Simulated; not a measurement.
# Mo2C3Er2, PBE: a self-consistent calculation at fixed positions

Program: an electronic-structure code (development build), plane waves with its own PAW datasets. The cell matches entry 1521829 of the Crystallography Open Database, at 1.024 times its volume per atom.

## Input

Lengths are in Å, energies in eV and positions fractional. Keys for the starting density, mixing and convergence are left out.

```yaml
crystal:
  lattice:
    - [5.82603585, 1.66772103, 0.0]
    - [5.82603585, -1.66772103, 0.0]
    - [2.06236327, 0.0, -5.29513525]
  atoms:
    - { symbol: Mo, position: [0.1516, 0.1516, 0.6722] }
    - { symbol: Mo, position: [0.8484, 0.8484, 0.3278] }
    - { symbol: C, position: [0.0, 0.0, 0.0] }
    - { symbol: Er, position: [0.3896, 0.3896, 0.8278] }
    - { symbol: Er, position: [0.6104, 0.6104, 0.1722] }
    - { symbol: C, position: [0.7511, 0.7511, 0.7382] }
    - { symbol: C, position: [0.2489, 0.2489, 0.2618] }
kpoints:
  mp_grid: { grid: [6, 6, 4], shift: [0.5, 0.5, 0.5] }
magnetization:
  spin_polarized: true
scf:
  occupations: { method: fermi_dirac }
hamiltonian:
  pseudopotentials: { kind: paw }
  xc: pbe
total_charge: 2
basis:
  ecutwfc: 420
```

## Result

- Free energy: -34871.9623 eV per cell, -4981.7089 eV per atom (its zero depends on the PAW datasets)
- Energy extrapolated to zero smearing: -34871.8534 eV per cell
- Valence electrons: 82
- k-points at the start of the run: 72 (the crystal's symmetry wasn't imposed)
- Spin: collinear
- Total spin moment of the cell: about 5.7 μB

Electrons near each atom are the smooth valence density's integral over a sphere (radii in Å: Mo 1.40, C 1.06, Er 1.40). The spheres may overlap, only waves up to 11 Å⁻¹ are summed, and the values aren't ionic charges. The spin moments are the program's own, from other spheres that don't overlap.

| Atom | Electrons | Spin moment, μB |
|---|---|---|
| Mo 1 | 12.68 | -0.02 |
| Mo 2 | 12.68 | -0.02 |
| C 3 | 3.79 | 0.00 |
| Er 4 | 19.85 | 2.83 |
| Er 5 | 19.85 | 2.83 |
| C 6 | 3.76 | 0.00 |
| C 7 | 3.76 | 0.00 |

Long-wave Fourier components of the smooth valence density, as its integral over the cell times exp(-iG·r), in electrons:

| h k l | d, Å | Re | Im |
|---|---|---|---|
| 1 1 0 | 5.429 | -4.09 | 0.00 |
| 0 0 1 | 5.295 | 10.0 | 0.00 |
| 1 1 1 | 4.749 | -3.36 | 0.00 |
| 1 1 -1 | 3.247 | 20.8 | 0.00 |
| 0 1 0 | 3.188 | -11.0 | 0.00 |
| 1 0 0 | 3.188 | -11.0 | 0.00 |
| 2 2 1 | 2.876 | -21.8 | 0.00 |
| 0 1 1 | 2.870 | 9.91 | 0.00 |
| 1 0 1 | 2.870 | 9.92 | 0.00 |
| 1 1 2 | 2.816 | -27.1 | 0.00 |
| 2 2 0 | 2.714 | -29.4 | 0.00 |
| 0 0 2 | 2.648 | -24.1 | 0.00 |
| 0 1 -1 | 2.611 | -31.1 | 0.00 |
| 1 0 -1 | 2.611 | -31.1 | 0.00 |

This state isn't known to be the ground state. An open f shell has many self-consistent states, and a run often ends in a higher one.
